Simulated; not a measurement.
# Ni4Sn5La2, a composed functional: a self-consistent calculation at fixed positions

Program: an electronic-structure code (development build), plane waves with its own PAW datasets. The cell is a known structure type with other elements put in, at an estimated volume. It was generated, and needn't be a real material.

## Input

Lengths are in Å, energies in eV and positions fractional. Keys for the starting density, mixing and convergence are left out.

```yaml
crystal:
  lattice:
    - [0.0, 4.37187, 0.0]
    - [4.37187, 0.0, 0.0]
    - [2.185935, 2.185935, -12.369206]
  atoms:
    - { symbol: Ni, position: [0.444, 0.444, 0.112] }
    - { symbol: Sn, position: [0.149, 0.149, 0.702] }
    - { symbol: Ni, position: [0.539, 0.539, 0.922] }
    - { symbol: La, position: [0.683, 0.683, 0.634] }
    - { symbol: La, position: [0.0, 0.0, 0.0] }
    - { symbol: Sn, position: [0.289, 0.789, 0.422] }
    - { symbol: Sn, position: [0.789, 0.289, 0.422] }
    - { symbol: Sn, position: [0.401, 0.901, 0.198] }
    - { symbol: Sn, position: [0.901, 0.401, 0.198] }
    - { symbol: Ni, position: [0.096, 0.596, 0.808] }
    - { symbol: Ni, position: [0.596, 0.096, 0.808] }
kpoints:
  mp_grid: { grid: [4, 4, 2], shift: [0.0, 0.0, 0.0] }
magnetization:
  spin_polarized: false
scf:
  occupations: { method: fermi_dirac }
  lower_state_search: "off"
hamiltonian:
  pseudopotentials: { kind: paw }
  xc: { exchange: r2scan, correlation: pbe }
basis:
  ecutwfc: 500
```

## Result

- Free energy: -66099.9397 eV per cell, -6009.0854 eV per atom (its zero depends on the PAW datasets)
- Energy extrapolated to zero smearing: -66099.7737 eV per cell
- Valence electrons: 164
- k-points at the start of the run: 14
- Spin: not polarised

Electrons near each atom are the smooth valence density's integral over a sphere (radii in Å: Ni 1.38, Sn 1.40, La 1.40). The spheres may overlap, only waves up to 11 Å⁻¹ are summed, and the values aren't ionic charges.

| Atom | Electrons |
|---|---|
| Ni 1 | 18.13 |
| Sn 2 | 12.53 |
| Ni 3 | 17.50 |
| La 4 | 8.28 |
| La 5 | 8.22 |
| Sn 6 | 12.27 |
| Sn 7 | 12.27 |
| Sn 8 | 12.47 |
| Sn 9 | 12.47 |
| Ni 10 | 17.63 |
| Ni 11 | 17.63 |

Long-wave Fourier components of the smooth valence density, as its integral over the cell times exp(-iG·r), in electrons:

| h k l | d, Å | Re | Im |
|---|---|---|---|
| 0 0 1 | 12.369 | 26.0 | 12.3 |
| 0 0 2 | 6.185 | -21.2 | 9.87 |
| 0 1 0 | 4.305 | -19.9 | -4.22 |
| 0 1 1 | 4.305 | -19.9 | 4.22 |
| 1 0 0 | 4.305 | -19.9 | -4.22 |
| 1 0 1 | 4.305 | -19.9 | 4.22 |
| 0 0 3 | 4.123 | -33.6 | -23.9 |
| 0 1 2 | 3.863 | -16.9 | 7.97 |
| 0 1 -1 | 3.863 | -16.9 | -7.97 |
| 1 0 2 | 3.863 | -16.9 | 7.97 |
| 1 0 -1 | 3.863 | -16.9 | -7.97 |
| 0 1 3 | 3.276 | -1.74 | -5.83 |
| 0 1 -2 | 3.276 | -1.74 | 5.82 |
| 1 0 3 | 3.276 | -1.74 | -5.83 |

This state isn't known to be the ground state.
